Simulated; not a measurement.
# H3MgRb, r2SCAN: a self-consistent calculation at fixed positions

Program: an electronic-structure code (development build), plane waves with its own PAW datasets. The cell is a known structure type with other elements put in, at an estimated volume. It was generated, and needn't be a real material.

## Input

Lengths are in Å, energies in eV and positions fractional. Keys for the starting density, mixing and convergence are left out.

```yaml
crystal:
  lattice:
    - [4.17652, 0.0, 0.0]
    - [0.0, 4.17652, 0.0]
    - [0.0, 0.0, 4.17652]
  atoms:
    - { symbol: H, position: [0.0, 0.5, 0.5] }
    - { symbol: H, position: [0.5, 0.0, 0.5] }
    - { symbol: H, position: [0.5, 0.5, 0.0] }
    - { symbol: Mg, position: [0.5, 0.5, 0.5] }
    - { symbol: Rb, position: [0.0, 0.0, 0.0] }
kpoints:
  mp_grid: { grid: [4, 4, 4], shift: [0.0, 0.0, 0.0] }
magnetization:
  spin_polarized: false
scf:
  occupations: { method: fermi_dirac, width: 0.0355 }
  lower_state_search: "off"
hamiltonian:
  pseudopotentials: { kind: paw }
  xc: r2scan
basis:
  ecutwfc: 500
```

## Result

- Free energy: -5253.8563 eV per cell, -1050.7713 eV per atom (its zero depends on the PAW datasets)
- Energy extrapolated to zero smearing: -5253.8563 eV per cell
- Valence electrons: 22
- k-points at the start of the run: 10
- Spin: not polarised

Electrons near each atom are the smooth valence density's integral over a sphere (radii in Å: H 0.66, Mg 1.40, Rb 1.40). The spheres may overlap, only waves up to 11 Å⁻¹ are summed, and the values aren't ionic charges.

| Atom | Electrons |
|---|---|
| H 1 | 0.66 |
| H 2 | 0.66 |
| H 3 | 0.66 |
| Mg 4 | 8.84 |
| Rb 5 | 7.47 |

Long-wave Fourier components of the smooth valence density, as the integral over the cell of the density times exp(-iG·r), in electrons:

| h k l | d, Å | Re | Im |
|---|---|---|---|
| 0 0 1 | 4.176 | -3.13 | 0.00 |
| 0 1 0 | 4.176 | -3.13 | 0.00 |
| 1 0 0 | 4.176 | -3.13 | 0.00 |
| 0 1 1 | 2.953 | 10.3 | 0.00 |
| 0 1 -1 | 2.953 | 10.3 | 0.00 |
| 1 0 1 | 2.953 | 10.3 | 0.00 |
| 1 0 -1 | 2.953 | 10.3 | 0.00 |
| 1 1 0 | 2.953 | 10.3 | 0.00 |
| 1 -1 0 | 2.953 | 10.3 | 0.00 |
| 1 1 1 | 2.411 | -1.49 | 0.00 |
| 1 1 -1 | 2.411 | -1.49 | 0.00 |
| 1 -1 1 | 2.411 | -1.49 | 0.00 |
| 1 -1 -1 | 2.411 | -1.49 | 0.00 |
| 0 0 2 | 2.088 | 9.62 | 0.00 |

This state isn't known to be the ground state.
